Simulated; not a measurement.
# ScGaNi2, PBE: a self-consistent calculation at fixed positions

Program: an electronic-structure code (development build), plane waves with its own PAW datasets. The cell is a known structure type with other elements put in, at an estimated volume. It was generated, and needn't be a real material.

## Input

Lengths are in Å, energies in eV and positions fractional. Keys for the starting density, mixing and convergence are left out.

```yaml
crystal:
  lattice:
    - [0.0, 2.977952, 2.977952]
    - [2.977952, 0.0, 2.977952]
    - [2.977952, 2.977952, 0.0]
  atoms:
    - { symbol: Sc, position: [0.5, 0.5, 0.5] }
    - { symbol: Ga, position: [0.0, 0.0, 0.0] }
    - { symbol: Ni, position: [0.25, 0.25, 0.25] }
    - { symbol: Ni, position: [0.75, 0.75, 0.75] }
kpoints:
  mp_grid: { grid: [5, 5, 5], shift: [0.0, 0.0, 0.0] }
magnetization:
  spin_polarized: false
scf:
  occupations: { method: fermi_dirac, width: 0.0632 }
  lower_state_search: "off"
hamiltonian:
  pseudopotentials: { kind: paw }
  xc: pbe
basis:
  ecutwfc: 420
```

## Result

- Free energy: -17600.4773 eV per cell, -4400.1193 eV per atom (its zero depends on the PAW datasets)
- Energy extrapolated to zero smearing: -17600.4527 eV per cell
- Valence electrons: 60
- k-points at the start of the run: 10
- Spin: not polarised

Electrons near each atom are the smooth valence density's integral over a sphere (radii in Å: Sc 1.40, Ga 1.40, Ni 1.38). The spheres may overlap, only waves up to 11 Å⁻¹ are summed, and the values aren't ionic charges.

| Atom | Electrons |
|---|---|
| Sc 1 | 10.01 |
| Ga 2 | 12.51 |
| Ni 3 | 17.91 |
| Ni 4 | 17.91 |

Long-wave Fourier components of the smooth valence density, as its integral over the cell times exp(-iG·r), in electrons:

| h k l | d, Å | Re | Im |
|---|---|---|---|
| 0 1 0 | 3.439 | 2.67 | 0.00 |
| 1 0 0 | 3.439 | 2.67 | 0.00 |
| 0 0 1 | 3.439 | 2.67 | 0.00 |
| 1 1 1 | 3.439 | 2.67 | 0.00 |
| 0 1 1 | 2.978 | -11.8 | 0.00 |
| 1 0 1 | 2.978 | -11.8 | 0.00 |
| 1 1 0 | 2.978 | -11.8 | 0.00 |
| 0 1 -1 | 2.106 | 33.3 | 0.00 |
| 1 0 -1 | 2.106 | 33.3 | 0.00 |
| 1 1 2 | 2.106 | 33.3 | 0.00 |
| 1 2 1 | 2.106 | 33.3 | 0.00 |
| 1 -1 0 | 2.106 | 33.3 | 0.00 |
| 2 1 1 | 2.106 | 33.3 | 0.00 |
| 0 2 1 | 1.796 | 2.87 | 0.00 |

This state isn't known to be the ground state.
